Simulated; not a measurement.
# Tb2Pt6, PBE: a self-consistent calculation at fixed positions

Program: an electronic-structure code (development build), plane waves with its own PAW datasets. The cell matches entry 2310231 of the Crystallography Open Database, at 0.976 times its volume per atom.

## Input

Lengths are in Å, energies in eV and positions fractional. Keys for the starting density, mixing and convergence are left out.

```yaml
crystal:
  lattice:
    - [4.05123789, 0.0, 0.0]
    - [0.0, 8.10247578, 0.0]
    - [0.0, 0.0, 4.05123789]
  atoms:
    - { symbol: Tb, position: [0.0, 0.0, 0.0] }
    - { symbol: Tb, position: [0.0, 0.5, 0.0] }
    - { symbol: Pt, position: [0.0, 0.25, 0.5] }
    - { symbol: Pt, position: [0.0, 0.75, 0.5] }
    - { symbol: Pt, position: [0.5, 0.0, 0.5] }
    - { symbol: Pt, position: [0.5, 0.5, 0.5] }
    - { symbol: Pt, position: [0.5, 0.25, 0.0] }
    - { symbol: Pt, position: [0.5, 0.75, 0.0] }
kpoints:
  mp_grid: { grid: [5, 3, 5], shift: [0.5, 0.0, 0.5] }
magnetization:
  spin_polarized: true
scf:
  occupations: { method: fermi_dirac }
hamiltonian:
  pseudopotentials: { kind: paw }
  xc: pbe
basis:
  ecutwfc: 420
```

## Result

- Free energy: -95033.1509 eV per cell, -11879.1439 eV per atom (its zero depends on the PAW datasets)
- Energy extrapolated to zero smearing: -95032.9154 eV per cell
- Valence electrons: 146
- k-points at the start of the run: 12
- Spin: collinear
- Total spin moment of the cell: about 12.8 μB

Electrons near each atom are the smooth valence density's integral over a sphere (radii in Å: Tb 1.40, Pt 1.40). The spheres may overlap, only waves up to 11 Å⁻¹ are summed, and the values aren't ionic charges. The spin moments are the program's own, from other spheres that don't overlap.

| Atom | Electrons | Spin moment, μB |
|---|---|---|
| Tb 1 | 17.07 | 6.06 |
| Tb 2 | 17.07 | 6.06 |
| Pt 3 | 17.07 | 0.09 |
| Pt 4 | 17.07 | 0.09 |
| Pt 5 | 17.07 | 0.09 |
| Pt 6 | 17.07 | 0.09 |
| Pt 7 | 17.07 | 0.09 |
| Pt 8 | 17.07 | 0.09 |

Long-wave Fourier components of the smooth valence density, as its integral over the cell times exp(-iG·r), in electrons:

| h k l | d, Å | Re | Im |
|---|---|---|---|
| 0 0 1 | 4.051 | 1.02 | 0.00 |
| 0 2 0 | 4.051 | 1.01 | 0.00 |
| 1 0 0 | 4.051 | 1.02 | 0.00 |
| 0 2 1 | 2.865 | 1.36 | 0.00 |
| 0 2 -1 | 2.865 | 1.36 | 0.00 |
| 1 0 1 | 2.865 | 1.36 | 0.00 |
| 1 0 -1 | 2.865 | 1.36 | 0.00 |
| 1 2 0 | 2.865 | 1.36 | 0.00 |
| 1 -2 0 | 2.865 | 1.36 | 0.00 |
| 1 2 1 | 2.339 | 66.9 | 0.00 |
| 1 2 -1 | 2.339 | 66.9 | 0.00 |
| 1 -2 1 | 2.339 | 66.9 | 0.00 |
| 1 -2 -1 | 2.339 | 66.9 | 0.00 |
| 0 0 2 | 2.026 | 54.3 | 0.00 |

This state isn't known to be the ground state. An open f shell has many self-consistent states, and a run often ends in a higher one.
